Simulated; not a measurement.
# O6SBa2Re, r2SCAN +U: a self-consistent calculation at fixed positions

Program: an electronic-structure code (development build), plane waves with its own PAW datasets. The cell is a known structure type with other elements put in, at an estimated volume. It was generated, and needn't be a real material.

## Input

Lengths are in Å, energies in eV and positions fractional. Keys for the starting density, mixing and convergence are left out.

```yaml
crystal:
  lattice:
    - [0.0, 4.17658, 4.17658]
    - [4.17658, 0.0, 4.17658]
    - [4.17658, 4.17658, 0.0]
  atoms:
    - { symbol: O, position: [0.75, 0.25, 0.25] }
    - { symbol: O, position: [0.25, 0.75, 0.25] }
    - { symbol: O, position: [0.25, 0.75, 0.75] }
    - { symbol: O, position: [0.75, 0.25, 0.75] }
    - { symbol: O, position: [0.25, 0.25, 0.75] }
    - { symbol: O, position: [0.75, 0.75, 0.25] }
    - { symbol: S, position: [0.5, 0.5, 0.5] }
    - { symbol: Ba, position: [0.25, 0.25, 0.25] }
    - { symbol: Ba, position: [0.75, 0.75, 0.75] }
    - { symbol: Re, position: [0.0, 0.0, 0.0] }
kpoints:
  mp_grid: { grid: [4, 4, 4], shift: [0.0, 0.0, 0.0] }
magnetization:
  spin_polarized: true
scf:
  occupations: { method: fermi_dirac, width: 0.081 }
hamiltonian:
  pseudopotentials: { kind: paw }
  xc: r2scan
  hubbard:
    projectors: all-electron-ortho-atomic
    sites: [{ species: Re, l: d, u_eff: 1.49 }]
    double_counting: amf
basis:
  ecutwfc: 500
```

## Result

- Free energy: -27128.2105 eV per cell, -2712.8211 eV per atom (its zero depends on the PAW datasets)
- Energy extrapolated to zero smearing: -27128.1912 eV per cell
- Valence electrons: 77
- k-points at the start of the run: 8
- Spin: collinear
- Total spin moment of the cell: about 3.0 μB

Electrons near each atom are the smooth valence density's integral over a sphere (radii in Å: O 0.95, S 1.32, Ba 1.40, Re 1.40). The spheres may overlap, only waves up to 11 Å⁻¹ are summed, and the values aren't ionic charges. The spin moments are the program's own, from other spheres that don't overlap.

| Atom | Electrons | Spin moment, μB |
|---|---|---|
| O 1 | 5.63 | 0.10 |
| O 2 | 5.63 | 0.10 |
| O 3 | 5.63 | 0.10 |
| O 4 | 5.63 | 0.10 |
| O 5 | 5.63 | 0.10 |
| O 6 | 5.63 | 0.10 |
| S 7 | 4.95 | 0.06 |
| Ba 8 | 7.35 | 0.00 |
| Ba 9 | 7.35 | 0.00 |
| Re 10 | 13.60 | 1.42 |

Eigenvalues of the Hubbard occupation matrices (spin up; spin down):

- Re 10 5d: 0.37 0.37 0.95 0.95 0.95; 0.24 0.24 0.24 0.35 0.35

Long-wave Fourier components of the smooth valence density, as its integral over the cell times exp(-iG·r), in electrons:

| h k l | d, Å | Re | Im |
|---|---|---|---|
| 0 0 1 | 4.823 | 7.39 | 0.00 |
| 0 1 0 | 4.823 | 7.39 | 0.00 |
| 1 0 0 | 4.823 | 7.39 | 0.00 |
| 1 1 1 | 4.823 | 7.39 | 0.00 |
| 0 1 1 | 4.177 | 13.5 | 0.00 |
| 1 0 1 | 4.177 | 13.5 | 0.00 |
| 1 1 0 | 4.177 | 13.5 | 0.00 |
| 0 1 -1 | 2.953 | 7.79 | 0.00 |
| 1 0 -1 | 2.953 | 7.79 | 0.00 |
| 1 1 2 | 2.953 | 7.79 | 0.00 |
| 1 -1 0 | 2.953 | 7.79 | 0.00 |
| 1 2 1 | 2.953 | 7.79 | 0.00 |
| 2 1 1 | 2.953 | 7.79 | 0.00 |
| 0 1 2 | 2.519 | 5.03 | 0.00 |

This state isn't known to be the ground state.
